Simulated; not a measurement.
# Li2B2O4, r2SCAN: a self-consistent calculation at fixed positions

Program: an electronic-structure code (development build), plane waves with its own PAW datasets. The cell is strained, with displaced atoms. It was generated, and needn't be a real material.

## Input

Lengths are in Å, energies in eV and positions fractional. Keys for the starting density, mixing and convergence are left out.

```yaml
crystal:
  lattice:
    - [0.013884, 4.194713, 0.055357]
    - [4.132894, 0.013884, 0.027664]
    - [2.051925, 2.061349, -3.183106]
  atoms:
    - { symbol: Li, position: [0.48905, 0.48694, 0.997841] }
    - { symbol: Li, position: [0.254433, 0.765624, 0.47124] }
    - { symbol: B, position: [0.008849, 0.00236, 0.981418] }
    - { symbol: B, position: [0.771935, 0.282846, 0.480298] }
    - { symbol: O, position: [0.354518, 0.298844, 0.754717] }
    - { symbol: O, position: [0.739859, 0.121262, 0.238381] }
    - { symbol: O, position: [0.870794, 0.967895, 0.733805] }
    - { symbol: O, position: [0.041269, 0.641154, 0.25592] }
kpoints:
  mp_grid: { grid: [5, 5, 6], shift: [0.5, 0.0, 0.5] }
magnetization:
  spin_polarized: false
scf:
  occupations: { method: fermi_dirac }
  lower_state_search: "off"
hamiltonian:
  pseudopotentials: { kind: paw }
  xc: r2scan
basis:
  ecutwfc: 500
```

## Result

- Free energy: -3007.0752 eV per cell, -375.8844 eV per atom (its zero depends on the PAW datasets)
- Energy extrapolated to zero smearing: -3007.0752 eV per cell
- Valence electrons: 36
- k-points at the start of the run: 75
- Spin: not polarised

Electrons near each atom are the smooth valence density's integral over a sphere (radii in Å: Li 1.40, B 1.15, O 0.95). The spheres may overlap, only waves up to 11 Å⁻¹ are summed, and the values aren't ionic charges.

| Atom | Electrons |
|---|---|
| Li 1 | 3.93 |
| Li 2 | 4.24 |
| B 3 | 5.22 |
| B 4 | 4.70 |
| O 5 | 5.99 |
| O 6 | 6.03 |
| O 7 | 6.03 |
| O 8 | 6.09 |

Long-wave Fourier components of the smooth valence density, as the integral over the cell of the density times exp(-iG·r), in electrons:

| h k l | d, Å | Re | Im |
|---|---|---|---|
| 1 0 0 | 3.559 | 4.38 | 2.50 |
| 0 1 0 | 3.500 | 3.09 | -2.84 |
| 1 0 1 | 3.474 | 2.39 | -3.58 |
| 0 1 1 | 3.458 | 3.58 | 1.47 |
| 0 0 1 | 3.224 | -0.13 | -0.35 |
| 1 1 1 | 2.953 | 0.03 | -0.94 |
| 1 -1 0 | 2.934 | 0.96 | 1.20 |
| 1 1 0 | 2.208 | 4.98 | 11.6 |
| 1 -1 -1 | 2.180 | 4.52 | -11.8 |
| 1 -1 1 | 2.160 | 3.46 | 11.9 |
| 1 1 2 | 2.148 | 4.17 | -11.6 |
| 2 0 1 | 2.097 | -4.80 | -0.50 |
| 0 2 1 | 2.066 | -5.85 | 0.79 |
| 1 0 -1 | 1.933 | -3.70 | 3.39 |

This state isn't known to be the ground state.
